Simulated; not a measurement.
# SiCsF6, a composed functional: a self-consistent calculation at fixed positions

Program: an electronic-structure code (development build), plane waves with its own PAW datasets. The cell is a known structure type with other elements put in, then strained and with its atoms displaced. It was generated, and needn't be a real material.

## Input

Lengths are in Å, energies in eV and positions fractional. Keys for the starting density, mixing and convergence are left out.

```yaml
crystal:
  lattice:
    - [4.891258, 0.010178, 0.003358]
    - [-0.668117, 4.829791, 0.020226]
    - [-0.676537, -0.758686, 4.779459]
  atoms:
    - { symbol: Si, position: [0.995667, 0.00934, 0.98913] }
    - { symbol: Cs, position: [0.511406, 0.506299, 0.515878] }
    - { symbol: F, position: [0.75056, 0.749715, 0.096989] }
    - { symbol: F, position: [0.08281, 0.746146, 0.747981] }
    - { symbol: F, position: [0.744028, 0.082931, 0.738672] }
    - { symbol: F, position: [0.258935, 0.260873, 0.918015] }
    - { symbol: F, position: [0.255618, 0.906259, 0.264542] }
    - { symbol: F, position: [0.911331, 0.257048, 0.257353] }
kpoints:
  mp_grid: { grid: [4, 4, 4], shift: [0.0, 0.0, 0.5] }
magnetization:
  spin_polarized: false
scf:
  occupations: { method: cold, width: 0.0159 }
  lower_state_search: "off"
hamiltonian:
  pseudopotentials: { kind: paw }
  xc: { exchange: slater, correlation: pbe }
total_charge: -1
basis:
  ecutwfc: 420
```

## Result

- Free energy: -10745.7400 eV per cell, -1343.2175 eV per atom (its zero depends on the PAW datasets)
- Energy extrapolated to zero smearing: -10745.7400 eV per cell
- Valence electrons: 56
- k-points at the start of the run: 32
- Spin: not polarised

Electrons near each atom are the smooth valence density's integral over a sphere (radii in Å: Si 1.40, Cs 1.40, F 0.96). The spheres may overlap, only waves up to 11 Å⁻¹ are summed, and the values aren't ionic charges.

| Atom | Electrons |
|---|---|
| Si 1 | 6.13 |
| Cs 2 | 6.77 |
| F 3 | 6.71 |
| F 4 | 6.72 |
| F 5 | 6.74 |
| F 6 | 6.72 |
| F 7 | 6.68 |
| F 8 | 6.71 |

Long-wave Fourier components of the smooth valence density, as its integral over the cell times exp(-iG·r), in electrons:

| h k l | d, Å | Re | Im |
|---|---|---|---|
| 1 0 0 | 4.785 | 6.65 | 0.65 |
| 0 0 1 | 4.783 | 5.88 | 0.13 |
| 0 1 0 | 4.775 | 6.46 | 0.54 |
| 1 0 -1 | 3.688 | 4.50 | -0.12 |
| 1 -1 0 | 3.679 | 4.40 | 0.03 |
| 0 1 -1 | 3.670 | 3.69 | -0.19 |
| 0 1 1 | 3.148 | 3.74 | -0.48 |
| 1 1 0 | 3.144 | 3.99 | 0.53 |
| 1 0 1 | 3.143 | 4.19 | -0.78 |
| 1 -1 -1 | 2.923 | 7.54 | -0.35 |
| 1 1 -1 | 2.915 | 7.25 | 0.72 |
| 1 -1 1 | 2.910 | 7.71 | 0.61 |
| 1 1 1 | 2.411 | -26.4 | 1.14 |
| 2 0 0 | 2.393 | -12.4 | 0.50 |

This state isn't known to be the ground state.
